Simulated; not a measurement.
# PbTiO3, HSE06: a self-consistent calculation at fixed positions

Program: an electronic-structure code (development build), plane waves with its own PAW datasets. The cell is a known structure type with other elements put in, at an estimated volume. It was generated, and needn't be a real material.

## Input

Lengths are in Å, energies in eV and positions fractional. Keys for the starting density, mixing and convergence are left out.

```yaml
crystal:
  lattice:
    - [3.91578412, 0.0, 0.0]
    - [0.0, 3.91578412, 0.0]
    - [0.0, 0.0, 3.93869755]
  atoms:
    - { symbol: Pb, position: [0.0, 0.0, 0.0] }
    - { symbol: Ti, position: [0.5, 0.5, 0.5021], spin: 1.0 }
    - { symbol: O, position: [0.5, 0.5, 0.9847] }
    - { symbol: O, position: [0.5, 0.0, 0.513] }
    - { symbol: O, position: [0.0, 0.5, 0.513] }
kpoints:
  mp_grid: { grid: [3, 3, 3], shift: [0, 0, 0] }
magnetization:
  spin_polarized: true
scf:
  occupations: { method: fermi_dirac }
hamiltonian:
  pseudopotentials: { kind: paw }
  xc: hse06
basis:
  ecutwfc: 420
```

## Result

The hybrid ran on the mesh above. Its free energy and density were then corrected to a 5×5×5 mesh, by adding the change that a PBE run showed between the two meshes.

- Free energy: -16114.7160 eV per cell, -3222.9432 eV per atom (its zero depends on the PAW datasets)
- Valence electrons: 44
- k-points at the start of the run: 6
- Spin: collinear, with every site's spin moment under 0.01 μB

Electrons near each atom are the smooth valence density's integral over a sphere (radii in Å: Pb 1.40, Ti 1.40, O 0.95). The spheres may overlap, only waves up to 11 Å⁻¹ are summed, and the values aren't ionic charges.

| Atom | Electrons |
|---|---|
| Pb 1 | 11.77 |
| Ti 2 | 11.91 |
| O 3 | 5.75 |
| O 4 | 5.75 |
| O 5 | 5.75 |

Long-wave Fourier components of the smooth valence density, as its integral over the cell times exp(-iG·r), in electrons:

| h k l | d, Å | Re | Im |
|---|---|---|---|
| 0 0 1 | 3.939 | -4.31 | 1.46 |
| 0 1 0 | 3.916 | -4.31 | 0.00 |
| 1 0 0 | 3.916 | -4.31 | 0.00 |
| 0 1 1 | 2.777 | 9.22 | -0.52 |
| 0 1 -1 | 2.777 | 9.22 | 0.52 |
| 1 0 1 | 2.777 | 9.22 | -0.52 |
| 1 0 -1 | 2.777 | 9.22 | 0.52 |
| 1 1 0 | 2.769 | 9.18 | 0.00 |
| 1 -1 0 | 2.769 | 9.18 | 0.00 |
| 1 1 1 | 2.265 | 10.5 | -0.16 |
| 1 1 -1 | 2.265 | 10.5 | 0.16 |
| 1 -1 1 | 2.265 | 10.5 | -0.16 |
| 1 -1 -1 | 2.265 | 10.5 | 0.16 |
| 0 0 2 | 1.969 | 17.6 | -0.52 |

This state isn't known to be the ground state. A hybrid can settle in a wrong state on a partly filled d or f shell, so these values are doubtful.
